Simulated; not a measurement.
# Ga4Sr4Sn4, PBE: a self-consistent calculation at fixed positions

Program: an electronic-structure code (development build), plane waves with its own PAW datasets. The cell is strained, with displaced atoms. It was generated, and needn't be a real material.

## Input

Lengths are in Å, energies in eV and positions fractional. Keys for the starting density, mixing and convergence are left out.

```yaml
crystal:
  lattice:
    - [4.503893, 0.014583, -0.022151]
    - [-2.239317, 3.884784, 0.009055]
    - [-0.090823, -0.009566, 18.61859]
  atoms:
    - { symbol: Ga, position: [0.323662, 0.696853, 0.160971] }
    - { symbol: Ga, position: [0.667752, 0.328701, 0.667362] }
    - { symbol: Ga, position: [0.321853, 0.684582, 0.343489] }
    - { symbol: Ga, position: [0.672092, 0.329331, 0.841474] }
    - { symbol: Sr, position: [0.988659, 0.997463, 0.003325] }
    - { symbol: Sr, position: [0.984537, 0.988973, 0.500588] }
    - { symbol: Sn, position: [0.336271, 0.665678, 0.619939] }
    - { symbol: Sn, position: [0.643854, 0.303904, 0.105629] }
    - { symbol: Sn, position: [0.308931, 0.664222, 0.876417] }
    - { symbol: Sn, position: [0.650239, 0.338745, 0.381918] }
    - { symbol: Sr, position: [0.987253, 0.984552, 0.247296] }
    - { symbol: Sr, position: [0.006007, 0.988269, 0.750744] }
kpoints:
  mp_grid: { grid: [5, 5, 1], shift: [0.0, 0.0, 0.0] }
magnetization:
  spin_polarized: false
scf:
  occupations: { method: fermi_dirac, width: 0.0117 }
  lower_state_search: "off"
hamiltonian:
  pseudopotentials: { kind: paw }
  xc: pbe
basis:
  ecutwfc: 420
```

## Result

- Free energy: -53411.4520 eV per cell, -4450.9543 eV per atom (its zero depends on the PAW datasets)
- Energy extrapolated to zero smearing: -53411.4506 eV per cell
- Valence electrons: 148
- k-points at the start of the run: 13
- Spin: not polarised

Electrons near each atom are the smooth valence density's integral over a sphere (radii in Å: Ga 1.40, Sr 1.40, Sn 1.40). The spheres may overlap, only waves up to 11 Å⁻¹ are summed, and the values aren't ionic charges.

| Atom | Electrons |
|---|---|
| Ga 1 | 12.02 |
| Ga 2 | 12.06 |
| Ga 3 | 12.04 |
| Ga 4 | 12.09 |
| Sr 5 | 8.03 |
| Sr 6 | 8.00 |
| Sn 7 | 12.35 |
| Sn 8 | 12.38 |
| Sn 9 | 12.41 |
| Sn 10 | 12.40 |
| Sr 11 | 8.13 |
| Sr 12 | 8.18 |

Long-wave Fourier components of the smooth valence density, as its integral over the cell times exp(-iG·r), in electrons:

| h k l | d, Å | Re | Im |
|---|---|---|---|
| 0 0 1 | 18.618 | 1.00 | 1.48 |
| 0 0 2 | 9.309 | -16.3 | 0.57 |
| 0 0 3 | 6.206 | 1.28 | -4.82 |
| 0 0 4 | 4.654 | -41.6 | -2.32 |
| 1 0 0 | 3.909 | -16.0 | -1.14 |
| 0 1 0 | 3.892 | -12.2 | 1.91 |
| 1 -1 0 | 3.887 | -21.1 | -3.44 |
| 1 0 -1 | 3.833 | 8.41 | -0.35 |
| 1 0 1 | 3.819 | -7.01 | 1.15 |
| 1 -1 -1 | 3.811 | -7.97 | -1.52 |
| 0 1 -1 | 3.810 | -6.78 | 1.44 |
| 0 1 1 | 3.809 | 10.1 | -5.65 |
| 1 -1 1 | 3.799 | 2.74 | -0.86 |
| 0 0 5 | 3.724 | -1.24 | -4.68 |

This state isn't known to be the ground state.
